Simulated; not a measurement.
# AuPbTb, r2SCAN +U with spin-orbit coupling: a self-consistent calculation at fixed positions

Program: an electronic-structure code (development build), plane waves with its own PAW datasets. The cell is strained, with displaced atoms. It was generated, and needn't be a real material.

## Input

Lengths are in Å, energies in eV and positions fractional. Keys for the starting density, mixing and convergence are left out.

```yaml
crystal:
  lattice:
    - [-0.044973, 3.426419, 3.613022]
    - [3.381896, 0.119107, 3.448942]
    - [3.344057, 3.224499, 0.156946]
  atoms:
    - { symbol: Au, position: [0.221257, 0.269645, 0.291098] }
    - { symbol: Pb, position: [0.025638, 0.014602, 0.935362] }
    - { symbol: Tb, position: [0.439658, 0.507547, 0.470829], spin: 6, spin_axis: [0.71945, 0.69373, 0.03377] }
kpoints:
  mp_grid: { grid: [5, 5, 5], shift: [0.0, 0.5, 0.5] }
magnetization:
  noncollinear: true
  spin_orbit: true
scf:
  occupations: { method: fermi_dirac }
hamiltonian:
  pseudopotentials: { kind: paw_fr }
  xc: r2scan
  hubbard:
    projectors: all-electron-ortho-atomic
    sites: [{ species: Tb, l: f, u_eff: 4.12 }]
basis:
  ecutwfc: 500
```

## Result

- Free energy: -34963.9547 eV per cell, -11654.6516 eV per atom (its zero depends on the PAW datasets)
- Energy extrapolated to zero smearing: -34963.9493 eV per cell
- Valence electrons: 52
- k-points at the start of the run: 125
- Spin: spinor wavefunctions
- Total spin moment of the cell: about (4.3, 4.2, 0.2) μB

Electrons near each atom are the smooth valence density's integral over a sphere (radii in Å: Au 1.40, Pb 1.40, Tb 1.40). The spheres may overlap, only waves up to 11 Å⁻¹ are summed, and the values aren't ionic charges. The spin moments are the program's own, under a smooth weight round each atom that overlaps its neighbours', so an atom can show some of a neighbour's spin and they needn't add up to the total.

| Atom | Electrons | Spin moment (x, y, z), μB |
|---|---|---|
| Au 1 | 18.24 | -0.01, -0.01, 0.00 |
| Pb 2 | 12.38 | -0.02, -0.02, 0.00 |
| Tb 3 | 16.78 | 4.18, 4.03, 0.20 |

Eigenvalues of the Hubbard occupation matrices (spin and orbital together):

- Tb 3 4f: 0.00 0.00 0.01 0.01 0.01 0.01 0.99 0.99 0.99 0.99 0.99 0.99 1.00 1.00

Long-wave Fourier components of the smooth valence density, as its integral over the cell times exp(-iG·r), in electrons:

| h k l | d, Å | Re | Im |
|---|---|---|---|
| 1 0 0 | 4.044 | -0.73 | -20.9 |
| 1 1 1 | 3.971 | 0.45 | 8.70 |
| 0 1 0 | 3.788 | -5.83 | -14.0 |
| 0 0 1 | 3.729 | -8.13 | -12.2 |
| 1 1 0 | 3.441 | 7.19 | 1.27 |
| 0 1 1 | 3.385 | 8.45 | 9.06 |
| 1 0 1 | 3.254 | 5.68 | 9.44 |
| 2 1 1 | 2.486 | 21.6 | 7.27 |
| 1 0 -1 | 2.413 | 22.5 | 2.72 |
| 1 2 1 | 2.413 | 22.8 | 1.62 |
| 1 -1 0 | 2.375 | 22.7 | 6.15 |
| 1 1 2 | 2.317 | 19.3 | 4.72 |
| 0 1 -1 | 2.259 | 21.5 | -3.31 |
| 2 1 0 | 2.124 | -3.75 | 0.15 |

This state isn't known to be the ground state. An open f shell has many self-consistent states, and a run often ends in a higher one.
